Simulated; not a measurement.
# Na2O2Pb, r2SCAN0: a self-consistent calculation at fixed positions

Program: an electronic-structure code (development build), plane waves with its own PAW datasets. The cell is a known structure type with other elements put in, then strained and with its atoms displaced. It was generated, and needn't be a real material.

## Input

Lengths are in Å, energies in eV and positions fractional. Keys for the starting density, mixing and convergence are left out.

```yaml
crystal:
  lattice:
    - [-0.02513, 3.505724, 0.068486]
    - [5.005861, -0.036941, 0.073436]
    - [2.413583, 1.629127, -5.221582]
  atoms:
    - { symbol: Na, position: [0.219486, 0.309509, 0.416701] }
    - { symbol: Na, position: [0.677192, 0.733844, 0.602051] }
    - { symbol: O, position: [0.369348, 0.895824, 0.243353] }
    - { symbol: O, position: [0.700098, 0.129904, 0.743937] }
    - { symbol: Pb, position: [0.946351, 0.947951, 0.033627] }
kpoints:
  mp_grid: { grid: [4, 3, 2], shift: [0, 0, 0] }
magnetization:
  spin_polarized: false
scf:
  occupations: { method: gaussian, width: 0.0203 }
hamiltonian:
  pseudopotentials: { kind: paw }
  xc: r2scan0
basis:
  ecutwfc: 500
```

## Result

The hybrid ran on the mesh above. Its free energy and density were then corrected to a 5×4×4 mesh, by adding the change that an r2SCAN run showed between the two meshes.

- Free energy: -16030.1272 eV per cell, -3206.0254 eV per atom (its zero depends on the PAW datasets)
- Valence electrons: 44
- k-points at the start of the run: 14
- Spin: not polarised

Electrons near each atom are the smooth valence density's integral over a sphere (radii in Å: Na 1.40, O 0.95, Pb 1.40). The spheres may overlap, only waves up to 11 Å⁻¹ are summed, and the values aren't ionic charges.

| Atom | Electrons |
|---|---|
| Na 1 | 8.34 |
| Na 2 | 8.26 |
| O 3 | 5.73 |
| O 4 | 5.68 |
| Pb 5 | 12.30 |

Long-wave Fourier components of the smooth valence density, as its integral over the cell times exp(-iG·r), in electrons:

| h k l | d, Å | Re | Im |
|---|---|---|---|
| 0 0 1 | 5.288 | -2.35 | -1.49 |
| 0 1 0 | 4.576 | 14.3 | 3.21 |
| 0 1 1 | 4.472 | 12.4 | 2.09 |
| 1 0 0 | 3.366 | 1.30 | 3.22 |
| 1 0 1 | 3.287 | -5.97 | 0.86 |
| 0 1 -1 | 2.923 | 9.70 | 3.82 |
| 1 -1 0 | 2.891 | 10.3 | 6.85 |
| 1 1 1 | 2.849 | 10.6 | 7.12 |
| 0 1 2 | 2.842 | 10.5 | -3.15 |
| 0 0 2 | 2.644 | 2.65 | -3.94 |
| 1 1 0 | 2.562 | -4.90 | 1.25 |
| 1 -1 -1 | 2.554 | -1.10 | -4.72 |
| 1 0 -1 | 2.536 | 19.6 | 4.47 |
| 1 -1 1 | 2.520 | -5.21 | -4.90 |

This state isn't known to be the ground state.
